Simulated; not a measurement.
# CCa2, PBE: a self-consistent calculation at fixed positions

Program: an electronic-structure code (development build), plane waves with its own PAW datasets. The cell is a known structure type with other elements put in, then strained and with its atoms displaced. It was generated, and needn't be a real material.

## Input

Lengths are in Å, energies in eV and positions fractional. Keys for the starting density, mixing and convergence are left out.

```yaml
crystal:
  lattice:
    - [1.808731, 3.082944, -0.06027]
    - [-1.764906, 3.057641, 0.00166]
    - [-0.116912, -2.10276, 5.776578]
  atoms:
    - { symbol: C, position: [0.959611, 0.00412, 0.981543] }
    - { symbol: Ca, position: [0.29201, 0.249904, 0.756563] }
    - { symbol: Ca, position: [0.689341, 0.718641, 0.244113] }
kpoints:
  mp_grid: { grid: [6, 6, 3], shift: [0.0, 0.0, 0.0] }
magnetization:
  spin_polarized: false
scf:
  occupations: { method: tetrahedron }
  lower_state_search: "off"
hamiltonian:
  pseudopotentials: { kind: paw }
  xc: pbe
basis:
  ecutwfc: 420
```

## Result

- Free energy: -3882.7131 eV per cell, -1294.2377 eV per atom (its zero depends on the PAW datasets)
- Valence electrons: 24
- k-points at the start of the run: 56
- Spin: not polarised

Electrons near each atom are the smooth valence density's integral over a sphere (radii in Å: C 1.06, Ca 1.40). The spheres may overlap, only waves up to 11 Å⁻¹ are summed, and the values aren't ionic charges.

| Atom | Electrons |
|---|---|
| C 1 | 3.54 |
| Ca 2 | 8.73 |
| Ca 3 | 8.60 |

Long-wave Fourier components of the smooth valence density, as its integral over the cell times exp(-iG·r), in electrons:

| h k l | d, Å | Re | Im |
|---|---|---|---|
| 0 0 1 | 5.754 | 4.40 | 0.46 |
| 1 0 0 | 3.036 | -1.13 | 0.43 |
| 0 1 0 | 3.032 | 1.41 | -0.21 |
| 1 1 -1 | 3.032 | 6.70 | 0.98 |
| 1 0 -1 | 2.960 | -8.37 | -0.32 |
| 0 0 2 | 2.877 | -8.65 | 0.56 |
| 1 1 0 | 2.875 | -7.58 | -1.03 |
| 0 1 -1 | 2.873 | -8.56 | -1.42 |
| 0 1 1 | 2.526 | 11.4 | 1.08 |
| 1 1 -2 | 2.524 | 10.8 | 1.44 |
| 1 0 1 | 2.474 | 10.5 | 1.19 |
| 1 0 -2 | 2.356 | 3.77 | 0.20 |
| 1 1 1 | 2.273 | -2.31 | -0.07 |
| 0 1 -2 | 2.271 | 1.65 | -0.37 |

This state isn't known to be the ground state.
